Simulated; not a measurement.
# W2Se4, a composed functional: a self-consistent calculation at fixed positions

Program: an electronic-structure code (development build), plane waves with its own PAW datasets. The cell is strained, with displaced atoms. It was generated, and needn't be a real material.

## Input

Lengths are in Å, energies in eV and positions fractional. Keys for the starting density, mixing and convergence are left out.

```yaml
crystal:
  lattice:
    - [3.250339, 0.008553, -0.00794]
    - [-1.617762, 2.779309, -5.5e-05]
    - [-0.031354, -0.018353, 12.702163]
  atoms:
    - { symbol: W, position: [0.374139, 0.664283, 0.246135] }
    - { symbol: W, position: [0.6652, 0.328858, 0.73868] }
    - { symbol: Se, position: [0.419213, 0.739784, 0.611405] }
    - { symbol: Se, position: [0.632953, 0.338617, 0.122773] }
    - { symbol: Se, position: [0.236958, 0.615119, 0.871831] }
    - { symbol: Se, position: [0.6524, 0.36037, 0.389995] }
kpoints:
  mp_grid: { grid: [6, 6, 2], shift: [0.5, 0.0, 0.5] }
magnetization:
  spin_polarized: false
scf:
  occupations: { method: fermi_dirac, width: 0.0361 }
  lower_state_search: "off"
hamiltonian:
  pseudopotentials: { kind: paw }
  xc: { exchange: { pbe: 0.68, rpbe: 0.32 }, correlation: lyp }
basis:
  ecutwfc: 420
```

## Result

- Free energy: -42635.8445 eV per cell, -7105.9741 eV per atom (its zero depends on the PAW datasets)
- Energy extrapolated to zero smearing: -42635.8445 eV per cell
- Valence electrons: 92
- k-points at the start of the run: 36
- Spin: not polarised

Electrons near each atom are the smooth valence density's integral over a sphere (radii in Å: W 1.40, Se 1.40). The spheres may overlap, only waves up to 11 Å⁻¹ are summed, and the values aren't ionic charges.

| Atom | Electrons |
|---|---|
| W 1 | 12.72 |
| W 2 | 12.81 |
| Se 3 | 15.45 |
| Se 4 | 15.51 |
| Se 5 | 15.34 |
| Se 6 | 15.18 |

Long-wave Fourier components of the smooth valence density, as its integral over the cell times exp(-iG·r), in electrons:

| h k l | d, Å | Re | Im |
|---|---|---|---|
| 0 0 1 | 12.702 | -2.58 | 0.44 |
| 0 0 2 | 6.351 | -18.7 | -2.31 |
| 0 0 3 | 4.234 | -4.28 | -0.92 |
| 0 0 4 | 3.175 | -28.4 | 1.81 |
| 1 0 0 | 2.813 | -29.6 | 1.83 |
| 1 -1 0 | 2.800 | -22.8 | -2.70 |
| 0 1 0 | 2.784 | -27.2 | 0.29 |
| 1 0 -1 | 2.750 | -3.73 | -9.49 |
| 1 0 1 | 2.744 | 18.0 | -0.11 |
| 1 -1 -1 | 2.736 | 10.8 | 5.22 |
| 1 -1 1 | 2.733 | -13.8 | -7.33 |
| 0 1 -1 | 2.721 | 7.64 | -4.98 |
| 0 1 1 | 2.717 | -14.7 | -0.52 |
| 1 0 -2 | 2.578 | -0.46 | -10.6 |

This state isn't known to be the ground state.
